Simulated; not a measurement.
# WBr6, PBE: a self-consistent calculation at fixed positions

Program: an electronic-structure code (development build), plane waves with its own PAW datasets. The cell is a known structure type with other elements put in, at an estimated volume. It was generated, and needn't be a real material.

## Input

Lengths are in Å, energies in eV and positions fractional. Keys for the starting density, mixing and convergence are left out.

```yaml
crystal:
  lattice:
    - [3.221979, 5.580628, 0.0]
    - [-3.221979, 5.580628, 0.0]
    - [-3.221979, 1.860206, 5.885086]
  atoms:
    - { symbol: W, position: [0.0, 0.0, 0.0] }
    - { symbol: Br, position: [0.375, 0.84, 0.24] }
    - { symbol: Br, position: [0.785, 0.135, 0.24] }
    - { symbol: Br, position: [0.08, 0.545, 0.24] }
    - { symbol: Br, position: [0.625, 0.16, 0.76] }
    - { symbol: Br, position: [0.215, 0.865, 0.76] }
    - { symbol: Br, position: [0.92, 0.455, 0.76] }
kpoints:
  mp_grid: { grid: [4, 4, 3], shift: [0.0, 0.0, 0.5] }
magnetization:
  spin_polarized: false
scf:
  occupations: { method: fermi_dirac }
  lower_state_search: "off"
hamiltonian:
  pseudopotentials: { kind: paw }
  xc: pbe
total_charge: -2
basis:
  ecutwfc: 420
```

## Result

- Free energy: -27076.7336 eV per cell, -3868.1048 eV per atom (its zero depends on the PAW datasets)
- Energy extrapolated to zero smearing: -27076.6052 eV per cell
- Valence electrons: 58
- k-points at the start of the run: 26
- Spin: not polarised

Electrons near each atom are the smooth valence density's integral over a sphere (radii in Å: W 1.40, Br 1.40). The spheres may overlap, only waves up to 11 Å⁻¹ are summed, and the values aren't ionic charges.

| Atom | Electrons |
|---|---|
| W 1 | 13.06 |
| Br 2 | 6.31 |
| Br 3 | 6.31 |
| Br 4 | 6.31 |
| Br 5 | 6.31 |
| Br 6 | 6.31 |
| Br 7 | 6.31 |

Long-wave Fourier components of the smooth valence density, as its integral over the cell times exp(-iG·r), in electrons:

| h k l | d, Å | Re | Im |
|---|---|---|---|
| 0 0 1 | 5.885 | 13.7 | 0.00 |
| 0 1 1 | 5.321 | 15.2 | 0.00 |
| 1 0 0 | 5.321 | 15.2 | 0.00 |
| 1 1 0 | 5.321 | 15.2 | 0.00 |
| 0 1 0 | 4.717 | 12.7 | 0.00 |
| 1 0 -1 | 4.717 | 12.7 | 0.00 |
| 1 1 1 | 4.717 | 12.7 | 0.00 |
| 0 1 2 | 3.462 | 7.01 | 0.00 |
| 1 0 1 | 3.462 | 7.01 | 0.00 |
| 1 1 -1 | 3.462 | 7.01 | 0.00 |
| 2 1 0 | 3.222 | -1.22 | 0.00 |
| 1 2 1 | 3.222 | -1.22 | 0.00 |
| 1 -1 -1 | 3.222 | -1.22 | 0.00 |
| 0 1 -1 | 2.984 | 5.21 | 0.00 |

This state isn't known to be the ground state.
